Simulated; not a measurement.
# Cd6P4, a composed functional: a self-consistent calculation at fixed positions

Program: an electronic-structure code (development build), plane waves with its own PAW datasets. The cell is a known structure type with other elements put in, then strained and with its atoms displaced. It was generated, and needn't be a real material.

## Input

Lengths are in Å, energies in eV and positions fractional. Keys for the starting density, mixing and convergence are left out.

```yaml
crystal:
  lattice:
    - [6.117729, -0.016699, -0.075781]
    - [-0.016699, 6.397378, -0.127748]
    - [-0.075781, -0.127748, 6.065007]
  atoms:
    - { symbol: Cd, position: [0.054414, 0.523991, 0.55247] }
    - { symbol: Cd, position: [0.952821, 0.448871, 0.985181] }
    - { symbol: Cd, position: [0.492868, 0.984279, 0.518672] }
    - { symbol: Cd, position: [0.958472, 0.989571, 0.488575] }
    - { symbol: Cd, position: [0.529225, 0.048136, 0.03638] }
    - { symbol: Cd, position: [0.504667, 0.498075, 0.034607] }
    - { symbol: P, position: [0.299862, 0.284388, 0.221336] }
    - { symbol: P, position: [0.269667, 0.746624, 0.735069] }
    - { symbol: P, position: [0.730848, 0.830709, 0.261401] }
    - { symbol: P, position: [0.761872, 0.271207, 0.8011] }
kpoints:
  mp_grid: { grid: [2, 2, 2], shift: [0, 0, 0] }
magnetization:
  spin_polarized: false
scf:
  occupations: { method: gaussian, width: 0.0629 }
hamiltonian:
  pseudopotentials: { kind: paw }
  xc: { exchange: pbesol, correlation: pbesol, exx: { coeff: 0.143 } }
basis:
  ecutwfc: 420
```

## Result

The hybrid ran on the mesh above. Its free energy and density were then corrected to a 3×3×3 mesh, by adding the change that a PBEsol run showed between the two meshes.

- Free energy: -52147.3427 eV per cell, -5214.7343 eV per atom (its zero depends on the PAW datasets)
- Valence electrons: 140
- k-points at the start of the run: 8
- Spin: not polarised

Electrons near each atom are the smooth valence density's integral over a sphere (radii in Å: Cd 1.40, P 1.39). The spheres may overlap, only waves up to 11 Å⁻¹ are summed, and the values aren't ionic charges.

| Atom | Electrons |
|---|---|
| Cd 1 | 18.88 |
| Cd 2 | 19.22 |
| Cd 3 | 18.89 |
| Cd 4 | 18.91 |
| Cd 5 | 19.05 |
| Cd 6 | 18.99 |
| P 7 | 4.72 |
| P 8 | 4.66 |
| P 9 | 4.98 |
| P 10 | 5.44 |

Long-wave Fourier components of the smooth valence density, as its integral over the cell times exp(-iG·r), in electrons:

| h k l | d, Å | Re | Im |
|---|---|---|---|
| 0 1 0 | 6.393 | 0.69 | -5.98 |
| 1 0 0 | 6.116 | -4.06 | 6.97 |
| 0 0 1 | 6.060 | 1.50 | 0.19 |
| 0 1 -1 | 4.491 | -31.5 | -9.90 |
| 1 -1 0 | 4.433 | -32.9 | 6.78 |
| 1 1 0 | 4.406 | -25.6 | 10.4 |
| 1 0 -1 | 4.360 | -32.5 | -1.47 |
| 0 1 1 | 4.311 | -35.1 | -24.3 |
| 1 0 1 | 4.252 | -26.7 | 21.7 |
| 1 1 -1 | 3.645 | -0.71 | -12.6 |
| 1 -1 1 | 3.596 | -1.14 | -26.8 |
| 1 -1 -1 | 3.560 | -0.61 | 9.41 |
| 1 1 1 | 3.487 | 6.44 | -10.6 |
| 0 2 0 | 3.197 | 70.6 | 4.38 |

This state isn't known to be the ground state.
